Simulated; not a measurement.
# Sn2Ti, PBE: a self-consistent calculation at fixed positions

Program: an electronic-structure code (development build), plane waves with its own PAW datasets. The cell is a known structure type with other elements put in, then strained and with its atoms displaced. It was generated, and needn't be a real material.

## Input

Lengths are in Å, energies in eV and positions fractional. Keys for the starting density, mixing and convergence are left out.

```yaml
crystal:
  lattice:
    - [0.039024, 3.665545, -0.010553]
    - [3.668562, 0.039024, -0.024628]
    - [1.884177, 1.865305, -4.529482]
  atoms:
    - { symbol: Sn, position: [0.39313, 0.399437, 0.289834] }
    - { symbol: Sn, position: [0.655146, 0.646853, 0.644959] }
    - { symbol: Ti, position: [0.952858, 0.009346, 0.035854] }
kpoints:
  mp_grid: { grid: [5, 5, 4], shift: [0.0, 0.0, 0.0] }
magnetization:
  spin_polarized: false
scf:
  occupations: { method: fermi_dirac }
  lower_state_search: "off"
hamiltonian:
  pseudopotentials: { kind: paw }
  xc: pbe
basis:
  ecutwfc: 420
```

## Result

- Free energy: -14547.8010 eV per cell, -4849.2670 eV per atom (its zero depends on the PAW datasets)
- Energy extrapolated to zero smearing: -14547.7555 eV per cell
- Valence electrons: 40
- k-points at the start of the run: 51
- Spin: not polarised

Electrons near each atom are the smooth valence density's integral over a sphere (radii in Å: Sn 1.40, Ti 1.40). The spheres may overlap, only waves up to 11 Å⁻¹ are summed, and the values aren't ionic charges.

| Atom | Electrons |
|---|---|
| Sn 1 | 12.50 |
| Sn 2 | 12.39 |
| Ti 3 | 10.91 |

Long-wave Fourier components of the smooth valence density, as its integral over the cell times exp(-iG·r), in electrons:

| h k l | d, Å | Re | Im |
|---|---|---|---|
| 0 0 1 | 4.511 | -0.05 | -4.07 |
| 0 1 1 | 3.414 | 2.00 | -2.63 |
| 1 0 1 | 3.402 | 1.52 | 0.23 |
| 1 0 0 | 3.389 | -4.48 | 4.22 |
| 0 1 0 | 3.382 | -4.72 | 1.41 |
| 1 1 1 | 2.620 | 19.4 | -1.12 |
| 1 -1 0 | 2.565 | 19.9 | 2.11 |
| 0 1 2 | 2.341 | 17.2 | 0.45 |
| 1 0 2 | 2.331 | 17.9 | 2.30 |
| 1 0 -1 | 2.319 | 16.1 | -1.35 |
| 0 1 -1 | 2.311 | 16.6 | -3.08 |
| 1 1 2 | 2.279 | -3.93 | -2.29 |
| 0 0 2 | 2.256 | -1.87 | -5.37 |
| 1 1 0 | 2.253 | 4.99 | 1.42 |

This state isn't known to be the ground state.
